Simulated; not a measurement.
# Sr2Au2Bi2, PBE: a self-consistent calculation at fixed positions

Program: an electronic-structure code (development build), plane waves with its own PAW datasets. The cell is a known structure type with other elements put in, at an estimated volume. It was generated, and needn't be a real material.

## Input

Lengths are in Å, energies in eV and positions fractional. Keys for the starting density, mixing and convergence are left out.

```yaml
crystal:
  lattice:
    - [4.912593, 0.0, 0.0]
    - [-2.456297, 4.254431, 0.0]
    - [0.0, 0.0, 8.543641]
  atoms:
    - { symbol: Sr, position: [0.0, 0.0, 0.0] }
    - { symbol: Sr, position: [0.0, 0.0, 0.5] }
    - { symbol: Au, position: [0.3333, 0.6667, 0.25] }
    - { symbol: Au, position: [0.6666, 0.3333, 0.75] }
    - { symbol: Bi, position: [0.3333, 0.6667, 0.75] }
    - { symbol: Bi, position: [0.6666, 0.3333, 0.25] }
kpoints:
  mp_grid: { grid: [4, 4, 2], shift: [0.0, 0.0, 0.0] }
magnetization:
  spin_polarized: false
scf:
  occupations: { method: fermi_dirac }
  lower_state_search: "off"
hamiltonian:
  pseudopotentials: { kind: paw }
  xc: pbe
basis:
  ecutwfc: 420
```

## Result

- Free energy: -58184.5312 eV per cell, -9697.4219 eV per atom (its zero depends on the PAW datasets)
- Energy extrapolated to zero smearing: -58184.5158 eV per cell
- Valence electrons: 88
- k-points at the start of the run: 14
- Spin: not polarised

Electrons near each atom are the smooth valence density's integral over a sphere (radii in Å: Sr 1.40, Au 1.40, Bi 1.40). The spheres may overlap, only waves up to 11 Å⁻¹ are summed, and the values aren't ionic charges.

| Atom | Electrons |
|---|---|
| Sr 1 | 7.99 |
| Sr 2 | 7.99 |
| Au 3 | 17.84 |
| Au 4 | 17.84 |
| Bi 5 | 12.96 |
| Bi 6 | 12.96 |

Long-wave Fourier components of the smooth valence density, as its integral over the cell times exp(-iG·r), in electrons:

| h k l | d, Å | Re | Im |
|---|---|---|---|
| 0 0 2 | 4.272 | -38.0 | 0.00 |
| 0 1 0 | 4.254 | -12.8 | 0.00 |
| 1 -1 0 | 4.254 | -12.8 | -0.01 |
| 1 0 0 | 4.254 | -12.8 | -0.01 |
| 0 1 1 | 3.808 | 7.08 | 0.00 |
| 0 1 -1 | 3.808 | -7.08 | 0.00 |
| 1 -1 1 | 3.808 | 7.08 | 0.00 |
| 1 -1 -1 | 3.808 | -7.08 | 0.00 |
| 1 0 1 | 3.808 | -7.08 | 0.00 |
| 1 0 -1 | 3.808 | 7.08 | 0.00 |
| 0 1 2 | 3.014 | 28.9 | 0.00 |
| 0 1 -2 | 3.014 | 28.9 | 0.00 |
| 1 0 2 | 3.014 | 28.9 | 0.01 |
| 1 0 -2 | 3.014 | 28.9 | 0.01 |

This state isn't known to be the ground state.
